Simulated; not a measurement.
# Gd2Cr2Ge6, r2SCAN: a self-consistent calculation at fixed positions

Program: an electronic-structure code (development build), plane waves with its own PAW datasets. The cell is a known structure type with other elements put in, at an estimated volume. It was generated, and needn't be a real material.

## Input

Lengths are in Å, energies in eV and positions fractional. Keys for the starting density, mixing and convergence are left out.

```yaml
crystal:
  lattice:
    - [3.111989, 5.390118, 0.0]
    - [-3.111989, 5.390118, 0.0]
    - [0.0, 0.0, 5.787925]
  atoms:
    - { symbol: Gd, position: [0.3333, 0.3334, 0.75] }
    - { symbol: Gd, position: [0.6666, 0.6667, 0.25] }
    - { symbol: Cr, position: [0.0, 0.0, 0.0] }
    - { symbol: Cr, position: [0.0, 0.0, 0.5] }
    - { symbol: Ge, position: [0.19335, 0.19335, 0.25] }
    - { symbol: Ge, position: [0.80665, 0.3867, 0.75] }
    - { symbol: Ge, position: [0.6133, 0.19335, 0.25] }
    - { symbol: Ge, position: [0.80665, 0.80665, 0.75] }
    - { symbol: Ge, position: [0.19335, 0.6133, 0.25] }
    - { symbol: Ge, position: [0.3867, 0.80665, 0.75] }
kpoints:
  mp_grid: { grid: [4, 4, 3], shift: [0.0, 0.0, 0.0] }
magnetization:
  spin_polarized: false
scf:
  occupations: { method: fermi_dirac }
  lower_state_search: standard
hamiltonian:
  pseudopotentials: { kind: paw }
  xc: r2scan
basis:
  ecutwfc: 500
```

## Result

- Free energy: -51262.4766 eV per cell, -5126.2477 eV per atom (its zero depends on the PAW datasets)
- Energy extrapolated to zero smearing: -51262.2900 eV per cell
- Valence electrons: 148
- k-points at the start of the run: 26 (the crystal's symmetry wasn't imposed)
- Spin: not polarised

Electrons near each atom are the smooth valence density's integral over a sphere (radii in Å: Gd 1.40, Cr 1.40, Ge 1.40). The spheres may overlap, only waves up to 11 Å⁻¹ are summed, and the values aren't ionic charges.

| Atom | Electrons |
|---|---|
| Gd 1 | 15.90 |
| Gd 2 | 15.90 |
| Cr 3 | 13.47 |
| Cr 4 | 13.47 |
| Ge 5 | 13.07 |
| Ge 6 | 13.07 |
| Ge 7 | 13.07 |
| Ge 8 | 13.07 |
| Ge 9 | 13.07 |
| Ge 10 | 13.07 |

Long-wave Fourier components of the smooth valence density, as its integral over the cell times exp(-iG·r), in electrons:

| h k l | d, Å | Re | Im |
|---|---|---|---|
| 0 1 0 | 5.390 | 8.18 | 0.00 |
| 1 0 0 | 5.390 | 8.18 | 0.00 |
| 1 1 0 | 5.390 | 8.19 | 0.00 |
| 0 1 1 | 3.945 | -4.95 | -0.01 |
| 0 1 -1 | 3.945 | 4.93 | 0.01 |
| 1 0 1 | 3.945 | -4.95 | 0.01 |
| 1 0 -1 | 3.945 | 4.93 | -0.01 |
| 1 1 1 | 3.945 | 4.93 | 0.00 |
| 1 1 -1 | 3.945 | -4.95 | 0.00 |
| 1 -1 0 | 3.112 | 25.9 | 0.01 |
| 1 2 0 | 3.112 | 25.9 | -0.01 |
| 2 1 0 | 3.112 | 25.9 | 0.01 |
| 0 0 2 | 2.894 | -58.8 | 0.00 |
| 0 2 0 | 2.695 | -16.9 | 0.01 |

This state isn't known to be the ground state.
